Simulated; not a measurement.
# Cl2K6, r2SCAN0: a self-consistent calculation at fixed positions

Program: an electronic-structure code (development build), plane waves with its own PAW datasets. The cell is a known structure type with other elements put in, at an estimated volume. It was generated, and needn't be a real material.

## Input

Lengths are in Å, energies in eV and positions fractional. Keys for the starting density, mixing and convergence are left out.

```yaml
crystal:
  lattice:
    - [5.86972, 0.0, 0.0]
    - [-2.93486, 5.083331, 0.0]
    - [0.0, 0.0, 10.36866]
  atoms:
    - { symbol: Cl, position: [0.3333, 0.6667, 0.25] }
    - { symbol: Cl, position: [0.6666, 0.3333, 0.75] }
    - { symbol: K, position: [0.0, 0.0, 0.25] }
    - { symbol: K, position: [0.0, 0.0, 0.75] }
    - { symbol: K, position: [0.3333, 0.6667, 0.583] }
    - { symbol: K, position: [0.6666, 0.3333, 0.083] }
    - { symbol: K, position: [0.3333, 0.6667, 0.917] }
    - { symbol: K, position: [0.6667, 0.3334, 0.417] }
kpoints:
  mp_grid: { grid: [2, 2, 1], shift: [0, 0, 0] }
magnetization:
  spin_polarized: false
scf:
  occupations: { method: fermi_dirac }
hamiltonian:
  pseudopotentials: { kind: paw }
  xc: r2scan0
basis:
  ecutwfc: 500
```

## Result

The hybrid ran on the mesh above. Its free energy and density were then corrected to a 4×4×2 mesh, by adding the change that an r2SCAN run showed between the two meshes.

- Free energy: -11426.3596 eV per cell, -1428.2949 eV per atom (its zero depends on the PAW datasets)
- Valence electrons: 68
- k-points at the start of the run: 4
- Spin: not polarised

Electrons near each atom are the smooth valence density's integral over a sphere (radii in Å: Cl 1.28, K 1.40). The spheres may overlap, only waves up to 11 Å⁻¹ are summed, and the values aren't ionic charges.

| Atom | Electrons |
|---|---|
| Cl 1 | 6.19 |
| Cl 2 | 6.19 |
| K 3 | 7.82 |
| K 4 | 7.82 |
| K 5 | 7.83 |
| K 6 | 7.82 |
| K 7 | 7.82 |
| K 8 | 7.83 |

Long-wave Fourier components of the smooth valence density, as its integral over the cell times exp(-iG·r), in electrons:

| h k l | d, Å | Re | Im |
|---|---|---|---|
| 0 0 2 | 5.184 | -10.8 | 0.00 |
| 0 1 0 | 5.083 | -5.37 | 0.00 |
| 1 0 0 | 5.083 | -5.37 | 0.00 |
| 1 -1 0 | 5.083 | -5.37 | -0.01 |
| 0 1 1 | 4.564 | -2.04 | 0.00 |
| 0 1 -1 | 4.564 | 2.04 | 0.00 |
| 1 0 1 | 4.564 | 2.04 | 0.00 |
| 1 0 -1 | 4.564 | -2.04 | 0.00 |
| 1 -1 1 | 4.564 | -2.04 | 0.00 |
| 1 -1 -1 | 4.564 | 2.04 | 0.00 |
| 0 1 2 | 3.630 | -12.8 | 0.00 |
| 0 1 -2 | 3.630 | -12.8 | 0.00 |
| 1 0 2 | 3.630 | -12.8 | 0.00 |
| 1 0 -2 | 3.630 | -12.8 | 0.00 |

This state isn't known to be the ground state.
